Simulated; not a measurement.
# S4Pd2Co2, PBE with spin-orbit coupling: a self-consistent calculation at fixed positions

Program: an electronic-structure code (development build), plane waves with its own PAW datasets. The cell is a known structure type with other elements put in, at an estimated volume. It was generated, and needn't be a real material.

## Input

Lengths are in Å, energies in eV and positions fractional. Keys for the starting density, mixing and convergence are left out.

```yaml
crystal:
  lattice:
    - [1.547633, 2.680578, 0.0]
    - [-1.547633, 2.680578, 0.0]
    - [0.0, 0.0, 14.453292]
  atoms:
    - { symbol: S, position: [0.0, 0.0, 0.156] }
    - { symbol: S, position: [0.0, 0.0, 0.656] }
    - { symbol: S, position: [0.0, 0.0, 0.344] }
    - { symbol: S, position: [0.0, 0.0, 0.844] }
    - { symbol: Pd, position: [0.0, 0.0, 0.5], spin: 1, spin_axis: [0.0, 0.0, 1.0] }
    - { symbol: Pd, position: [0.0, 0.0, 0.0], spin: 1, spin_axis: [0.0, 0.0, 1.0] }
    - { symbol: Co, position: [0.3333, 0.3334, 0.25], spin: 3, spin_axis: [0.0, 0.0, 1.0] }
    - { symbol: Co, position: [0.6666, 0.6667, 0.75], spin: 3, spin_axis: [0.0, 0.0, 1.0] }
kpoints:
  mp_grid: { grid: [7, 7, 2], shift: [0.0, 0.0, 0.5] }
magnetization:
  noncollinear: true
  spin_orbit: true
scf:
  occupations: { method: fermi_dirac }
hamiltonian:
  pseudopotentials: { kind: paw_fr }
  xc: pbe
basis:
  ecutwfc: 420
```

## Result

- Free energy: -27812.2741 eV per cell, -3476.5343 eV per atom (its zero depends on the PAW datasets)
- Energy extrapolated to zero smearing: -27812.1776 eV per cell
- Valence electrons: 94
- k-points at the start of the run: 28
- Spin: spinor wavefunctions, with every site's spin moment under 0.01 μB

Electrons near each atom are the smooth valence density's integral over a sphere (radii in Å: S 1.32, Pd 1.40, Co 1.39). The spheres may overlap, only waves up to 11 Å⁻¹ are summed, and the values aren't ionic charges.

| Atom | Electrons |
|---|---|
| S 1 | 5.59 |
| S 2 | 5.59 |
| S 3 | 5.59 |
| S 4 | 5.59 |
| Pd 5 | 17.32 |
| Pd 6 | 17.32 |
| Co 7 | 17.44 |
| Co 8 | 17.44 |

Long-wave Fourier components of the smooth valence density, as its integral over the cell times exp(-iG·r), in electrons:

| h k l | d, Å | Re | Im |
|---|---|---|---|
| 0 0 2 | 7.227 | -6.66 | 0.00 |
| 0 0 4 | 3.613 | 44.3 | 0.00 |
| 0 1 0 | 2.681 | 17.4 | 0.00 |
| 1 0 0 | 2.681 | 17.4 | 0.00 |
| 1 1 0 | 2.681 | 17.5 | 0.00 |
| 0 1 1 | 2.636 | -20.3 | 0.01 |
| 0 1 -1 | 2.636 | 20.3 | -0.01 |
| 1 0 1 | 2.636 | -20.3 | -0.01 |
| 1 0 -1 | 2.636 | 20.3 | 0.01 |
| 1 1 1 | 2.636 | 20.3 | 0.00 |
| 1 1 -1 | 2.636 | -20.3 | 0.00 |
| 0 1 2 | 2.513 | 28.4 | 0.00 |
| 0 1 -2 | 2.513 | 28.4 | 0.00 |
| 1 0 2 | 2.513 | 28.4 | 0.00 |

This state isn't known to be the ground state.
